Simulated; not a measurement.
# Rh4Sm2, PBE: a self-consistent calculation at fixed positions

Program: an electronic-structure code (development build), plane waves with its own PAW datasets. The cell is disordered. It was generated, and needn't be a real material.

## Input

Lengths are in Å, energies in eV and positions fractional. Keys for the starting density, mixing and convergence are left out.

```yaml
crystal:
  lattice:
    - [4.138194, 0.090878, 1.272182]
    - [-0.328376, 5.463359, -0.589547]
    - [0.128096, 0.317183, 5.257898]
  atoms:
    - { symbol: Rh, position: [0.251498, 0.13059, 0.418355] }
    - { symbol: Rh, position: [0.147017, 0.670323, 0.544748] }
    - { symbol: Rh, position: [0.658054, 0.452936, 0.470659] }
    - { symbol: Rh, position: [0.701288, 0.114443, 0.758398] }
    - { symbol: Sm, position: [0.822966, 0.883539, 0.178404] }
    - { symbol: Sm, position: [0.1565, 0.393583, 0.978755] }
kpoints:
  mp_grid: { grid: [5, 4, 4], shift: [0.5, 0.5, 0.5] }
magnetization:
  spin_polarized: false
scf:
  occupations: { method: fermi_dirac }
  lower_state_search: "off"
hamiltonian:
  pseudopotentials: { kind: paw }
  xc: pbe
basis:
  ecutwfc: 420
```

## Result

- Free energy: -42092.7004 eV per cell, -7015.4501 eV per atom (its zero depends on the PAW datasets)
- Energy extrapolated to zero smearing: -42092.0024 eV per cell
- Valence electrons: 100
- k-points at the start of the run: 40
- Spin: not polarised

Electrons near each atom are the smooth valence density's integral over a sphere (radii in Å: Rh 1.40, Sm 1.40). The spheres may overlap, only waves up to 11 Å⁻¹ are summed, and the values aren't ionic charges.

| Atom | Electrons |
|---|---|
| Rh 1 | 16.39 |
| Rh 2 | 16.29 |
| Rh 3 | 16.51 |
| Rh 4 | 16.29 |
| Sm 5 | 13.90 |
| Sm 6 | 13.91 |

Long-wave Fourier components of the smooth valence density, as its integral over the cell times exp(-iG·r), in electrons:

| h k l | d, Å | Re | Im |
|---|---|---|---|
| 0 1 0 | 5.490 | -0.53 | -11.2 |
| 0 0 1 | 4.994 | -21.7 | -0.93 |
| 1 0 0 | 4.100 | 7.75 | 0.66 |
| 1 0 1 | 3.813 | 3.42 | 2.55 |
| 0 1 -1 | 3.748 | -1.29 | -0.56 |
| 0 1 1 | 3.643 | 12.8 | -5.14 |
| 1 -1 0 | 3.375 | -0.16 | -1.75 |
| 1 -1 1 | 3.245 | -4.98 | 4.98 |
| 1 1 0 | 3.201 | -1.76 | 17.4 |
| 1 1 1 | 3.030 | -24.7 | 19.6 |
| 1 0 -1 | 2.769 | 8.77 | 8.08 |
| 0 2 0 | 2.745 | 6.17 | -6.94 |
| 1 0 2 | 2.514 | 11.3 | -28.3 |
| 0 0 2 | 2.497 | 13.7 | 3.47 |

This state isn't known to be the ground state.
